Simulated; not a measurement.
# Mn2Cr2F9, LDA +U: a self-consistent calculation at fixed positions

Program: an electronic-structure code (development build), plane waves with its own PAW datasets. The cell is a crystal's, with a point defect. It was generated, and needn't be a real material.

## Input

Lengths are in Å, energies in eV and positions fractional. Keys for the starting density, mixing and convergence are left out.

```yaml
crystal:
  lattice:
    - [4.158966, 3.058579, 0.067028]
    - [4.217948, -3.139078, -0.003404]
    - [3.0463, -0.104358, -6.503008]
  atoms:
    - { symbol: Mn, position: [0.546535, 0.454984, 0.744784] }
    - { symbol: Mn, position: [0.4703, 0.546337, 0.240079] }
    - { symbol: Cr, position: [0.006119, 0.027404, 0.981888] }
    - { symbol: Cr, position: [0.998333, 0.99041, 0.52446] }
    - { symbol: F, position: [0.086789, 0.935715, 0.246184] }
    - { symbol: F, position: [0.70236, 0.333941, 0.035669] }
    - { symbol: F, position: [0.679223, 0.283835, 0.450442] }
    - { symbol: F, position: [0.26205, 0.702854, 0.952812] }
    - { symbol: F, position: [0.302888, 0.709764, 0.545646] }
    - { symbol: F, position: [0.752916, 0.805642, 0.129648] }
    - { symbol: F, position: [0.179073, 0.283002, 0.369369] }
    - { symbol: F, position: [0.26324, 0.183315, 0.886249] }
    - { symbol: F, position: [0.795541, 0.714514, 0.609237] }
  symmetry: { detect: false, time_reversal: true }
kpoints:
  mp_grid: { grid: [4, 4, 3], shift: [0.5, 0.5, 0.5] }
magnetization:
  spin_polarized: true
scf:
  occupations: { method: cold, width: 0.0217 }
  lower_state_search: "off"
hamiltonian:
  pseudopotentials: { kind: paw }
  xc: lda
  hubbard:
    projectors: all-electron-ortho-atomic
    sites:
      - { species: Cr, l: d, u_eff: 5.83 }
      - { species: Mn, l: d, u_eff: 1.08 }
basis:
  ecutwfc: 420
```

## Result

- Free energy: -21467.1277 eV per cell, -1651.3175 eV per atom (its zero depends on the PAW datasets)
- Energy extrapolated to zero smearing: -21467.1277 eV per cell
- Valence electrons: 121
- k-points at the start of the run: 24
- Spin: collinear
- Total spin moment of the cell: about 7.0 μB

Electrons near each atom are the smooth valence density's integral over a sphere (radii in Å: Mn 1.40, Cr 1.40, F 0.96). The spheres may overlap, only waves up to 11 Å⁻¹ are summed, and the values aren't ionic charges. The spin moments are the program's own, from other spheres that don't overlap.

| Atom | Electrons | Spin moment, μB |
|---|---|---|
| Mn 1 | 14.11 | -3.90 |
| Mn 2 | 14.09 | 4.05 |
| Cr 3 | 15.25 | 2.12 |
| Cr 4 | 14.23 | 2.64 |
| F 5 | 6.73 | -0.01 |
| F 6 | 6.73 | 0.01 |
| F 7 | 6.72 | 0.01 |
| F 8 | 6.73 | -0.01 |
| F 9 | 6.76 | -0.03 |
| F 10 | 6.75 | 0.05 |
| F 11 | 6.73 | 0.03 |
| F 12 | 6.90 | 0.03 |
| F 13 | 6.76 | -0.04 |

Long-wave Fourier components of the smooth valence density, as its integral over the cell times exp(-iG·r), in electrons:

| h k l | d, Å | Re | Im |
|---|---|---|---|
| 0 0 1 | 6.525 | 0.58 | -4.33 |
| 0 1 0 | 4.824 | -1.38 | 2.08 |
| 1 0 0 | 4.787 | 1.09 | -2.50 |
| 0 1 1 | 4.539 | 5.52 | -5.10 |
| 1 0 1 | 4.408 | -3.16 | -4.85 |
| 1 1 1 | 4.120 | 0.49 | -5.27 |
| 1 1 0 | 3.806 | 49.7 | -3.59 |
| 1 0 -1 | 3.476 | 0.09 | 1.04 |
| 0 1 -1 | 3.442 | 0.59 | 0.30 |
| 0 0 2 | 3.262 | 12.1 | -2.11 |
| 1 1 2 | 3.231 | 13.0 | -1.16 |
| 0 1 2 | 3.145 | 50.1 | -1.04 |
| 1 -1 0 | 3.098 | 41.4 | -7.23 |
| 1 0 2 | 3.067 | 48.9 | 2.99 |

This state isn't known to be the ground state.
